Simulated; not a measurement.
# ErBaFeOs5, a composed functional +U: a self-consistent calculation at fixed positions

Program: an electronic-structure code (development build), plane waves with its own PAW datasets. The cell is a crystal's, with a point defect. It was generated, and needn't be a real material.

## Input

Lengths are in Å, energies in eV and positions fractional. Keys for the starting density, mixing and convergence are left out.

```yaml
crystal:
  lattice:
    - [4.315369, -0.059814, -0.015404]
    - [-0.059642, 4.239872, 0.007803]
    - [-0.029682, 0.015079, 8.289202]
  atoms:
    - { symbol: Er, position: [0.988305, 0.002195, 0.496172] }
    - { symbol: Ba, position: [0.995674, 0.994405, 0.005148] }
    - { symbol: Fe, position: [0.509724, 0.505535, 0.74152] }
    - { symbol: Os, position: [0.493073, 0.500431, 0.997031] }
    - { symbol: Os, position: [0.510104, 0.990546, 0.30258] }
    - { symbol: Os, position: [0.50036, 0.017656, 0.699056] }
    - { symbol: Os, position: [0.99897, 0.483525, 0.301359] }
    - { symbol: Os, position: [0.012623, 0.508461, 0.695055] }
kpoints:
  mp_grid: { grid: [4, 4, 2], shift: [0.0, 0.0, 0.5] }
magnetization:
  spin_polarized: false
scf:
  occupations: { method: fermi_dirac, width: 0.0388 }
hamiltonian:
  pseudopotentials: { kind: paw }
  xc: { exchange: b88, correlation: lda }
  hubbard:
    projectors: all-electron-ortho-atomic
    sites:
      - { species: Er, l: f, u: 3.29, j: 0.88 }
      - { species: Fe, l: d, u: 4.67, j: 0.6 }
basis:
  ecutwfc: 420
```

## Result

- Free energy: -80290.8320 eV per cell, -10036.3540 eV per atom (its zero depends on the PAW datasets)
- Energy extrapolated to zero smearing: -80290.7924 eV per cell
- Valence electrons: 128
- k-points at the start of the run: 16
- Spin: not polarised

Electrons near each atom are the smooth valence density's integral over a sphere (radii in Å: Er 1.40, Ba 1.40, Fe 1.40, Os 1.40). The spheres may overlap, only waves up to 11 Å⁻¹ are summed, and the values aren't ionic charges.

| Atom | Electrons |
|---|---|
| Er 1 | 20.73 |
| Ba 2 | 7.64 |
| Fe 3 | 17.94 |
| Os 4 | 14.89 |
| Os 5 | 14.62 |
| Os 6 | 15.23 |
| Os 7 | 14.64 |
| Os 8 | 15.16 |

Eigenvalues of the Hubbard occupation matrices (for one spin):

- Er 1 4f: 0.53 0.61 0.65 0.98 0.99 0.99 0.99
- Fe 3 3d: 0.59 0.69 0.70 0.75 0.77

Long-wave Fourier components of the smooth valence density, as its integral over the cell times exp(-iG·r), in electrons:

| h k l | d, Å | Re | Im |
|---|---|---|---|
| 0 0 1 | 8.289 | -17.2 | 14.6 |
| 1 0 0 | 4.314 | -2.13 | 1.68 |
| 0 1 0 | 4.239 | -2.16 | -0.76 |
| 0 0 2 | 4.144 | -15.6 | -0.69 |
| 1 0 -1 | 3.838 | -23.2 | 12.2 |
| 1 0 1 | 3.816 | -21.5 | -15.4 |
| 0 1 1 | 3.779 | -22.2 | -12.8 |
| 0 1 -1 | 3.768 | -21.5 | 14.3 |
| 1 -1 0 | 3.067 | 2.24 | 2.66 |
| 1 0 -2 | 2.999 | 21.3 | -0.75 |
| 1 1 0 | 2.982 | 2.38 | 1.63 |
| 1 0 2 | 2.978 | 19.6 | 0.94 |
| 0 1 2 | 2.969 | 20.0 | 2.10 |
| 0 1 -2 | 2.958 | 19.9 | -1.48 |

This state isn't known to be the ground state.
